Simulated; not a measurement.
# Tl3La, revPBE: a self-consistent calculation at fixed positions

Program: an electronic-structure code (development build), plane waves with its own PAW datasets. The cell is strained, with displaced atoms. It was generated, and needn't be a real material.

## Input

Lengths are in Å, energies in eV and positions fractional. Keys for the starting density, mixing and convergence are left out.

```yaml
crystal:
  lattice:
    - [4.88116, -0.026597, 0.061388]
    - [-0.026597, 4.886366, 0.004573]
    - [0.061388, 0.004573, 4.845357]
  atoms:
    - { symbol: Tl, position: [0.963512, 0.507257, 0.46791] }
    - { symbol: Tl, position: [0.472094, 0.975144, 0.511908] }
    - { symbol: Tl, position: [0.535886, 0.469854, 0.946117] }
    - { symbol: La, position: [0.943551, 0.962192, 0.033753] }
kpoints:
  mp_grid: { grid: [4, 4, 4], shift: [0.5, 0.5, 0.5] }
magnetization:
  spin_polarized: false
scf:
  occupations: { method: fermi_dirac }
  lower_state_search: "off"
hamiltonian:
  pseudopotentials: { kind: paw }
  xc: revpbe
basis:
  ecutwfc: 420
```

## Result

- Free energy: -40622.0190 eV per cell, -10155.5048 eV per atom (its zero depends on the PAW datasets)
- Energy extrapolated to zero smearing: -40621.9688 eV per cell
- Valence electrons: 50
- k-points at the start of the run: 32
- Spin: not polarised

Electrons near each atom are the smooth valence density's integral over a sphere (radii in Å: Tl 1.40, La 1.40). The spheres may overlap, only waves up to 11 Å⁻¹ are summed, and the values aren't ionic charges.

| Atom | Electrons |
|---|---|
| Tl 1 | 11.34 |
| Tl 2 | 11.32 |
| Tl 3 | 11.34 |
| La 4 | 8.26 |

Long-wave Fourier components of the smooth valence density, as its integral over the cell times exp(-iG·r), in electrons:

| h k l | d, Å | Re | Im |
|---|---|---|---|
| 0 1 0 | 4.886 | -2.92 | 1.83 |
| 1 0 0 | 4.880 | -3.12 | 5.26 |
| 0 0 1 | 4.844 | -3.33 | 0.53 |
| 1 0 1 | 3.482 | -2.37 | -2.71 |
| 1 -1 0 | 3.472 | -3.47 | -4.93 |
| 0 1 1 | 3.444 | -2.04 | -3.27 |
| 0 1 -1 | 3.437 | -3.52 | -0.44 |
| 1 1 0 | 3.434 | -3.36 | -1.54 |
| 1 0 -1 | 3.395 | -2.86 | 8.50 |
| 1 -1 1 | 2.844 | 22.2 | 1.79 |
| 1 1 1 | 2.827 | 21.6 | 7.28 |
| 1 -1 -1 | 2.800 | 20.6 | -2.19 |
| 1 1 -1 | 2.776 | 20.3 | 2.49 |
| 0 2 0 | 2.443 | 17.6 | 4.30 |

This state isn't known to be the ground state.
